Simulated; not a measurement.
# YBrCl3, r2SCAN: a self-consistent calculation at fixed positions

Program: an electronic-structure code (development build), plane waves with its own PAW datasets. The system is an isolated atom, molecule or cluster in a periodic box.

## Input

Lengths are in Å, energies in eV and positions fractional. Keys for the starting density, mixing and convergence are left out.

```yaml
crystal:
  lattice:
    - [14.396745, 0.0, 0.0]
    - [0.0, 14.58974, 0.0]
    - [0.0, 0.0, 14.687088]
  atoms:
    - { symbol: "Y", position: [0.541316086, 0.497910868, 0.539665151] }
    - { symbol: Br, position: [0.60325787, 0.446254941, 0.338519389] }
    - { symbol: Cl, position: [0.654653594, 0.65922188, 0.607574367] }
    - { symbol: Cl, position: [0.577083191, 0.34077812, 0.661480611] }
    - { symbol: Cl, position: [0.345346406, 0.541154655, 0.542423514] }
kpoints:
  mp_grid: { grid: [1, 1, 1], shift: [0.0, 0.0, 0.0] }
magnetization:
  spin_polarized: false
scf:
  occupations: { method: fermi_dirac, width: 0.0206 }
  lower_state_search: "off"
hamiltonian:
  pseudopotentials: { kind: paw }
  xc: r2scan
basis:
  ecutwfc: 500
```

## Result

- Free energy: -9907.8094 eV per cell, -1981.5619 eV per atom (its zero depends on the PAW datasets)
- Energy extrapolated to zero smearing: -9907.7815 eV per cell
- Valence electrons: 39
- k-points at the start of the run: 1
- Spin: not polarised

Electrons near each atom are the smooth valence density's integral over a sphere (radii in Å: Y 1.40, Br 1.40, Cl 1.28). The spheres may overlap, only waves up to 11 Å⁻¹ are summed, and the values aren't ionic charges.

| Atom | Electrons |
|---|---|
| Y 1 | 8.40 |
| Br 2 | 5.89 |
| Cl 3 | 6.04 |
| Cl 4 | 6.06 |
| Cl 5 | 6.07 |

Long-wave Fourier components of the smooth valence density, as its integral over the cell times exp(-iG·r), in electrons:

| h k l | d, Å | Re | Im |
|---|---|---|---|
| 0 0 1 | 14.687 | -29.1 | 8.77 |
| 0 1 0 | 14.590 | -30.6 | -0.61 |
| 1 0 0 | 14.397 | -29.0 | 9.88 |
| 0 1 1 | 10.351 | 22.6 | -6.01 |
| 0 1 -1 | 10.351 | 24.6 | 2.35 |
| 1 0 1 | 10.281 | 19.5 | -11.4 |
| 1 0 -1 | 10.281 | 23.4 | 1.21 |
| 1 1 0 | 10.248 | 23.8 | -2.76 |
| 1 -1 0 | 10.248 | 22.3 | -8.19 |
| 1 1 1 | 8.404 | -18.7 | 3.63 |
| 1 1 -1 | 8.404 | -16.4 | 0.40 |
| 1 -1 1 | 8.404 | -17.9 | 6.85 |
| 1 -1 -1 | 8.404 | -17.8 | -1.85 |
| 0 0 2 | 7.343 | 9.08 | -13.9 |

This state isn't known to be the ground state.
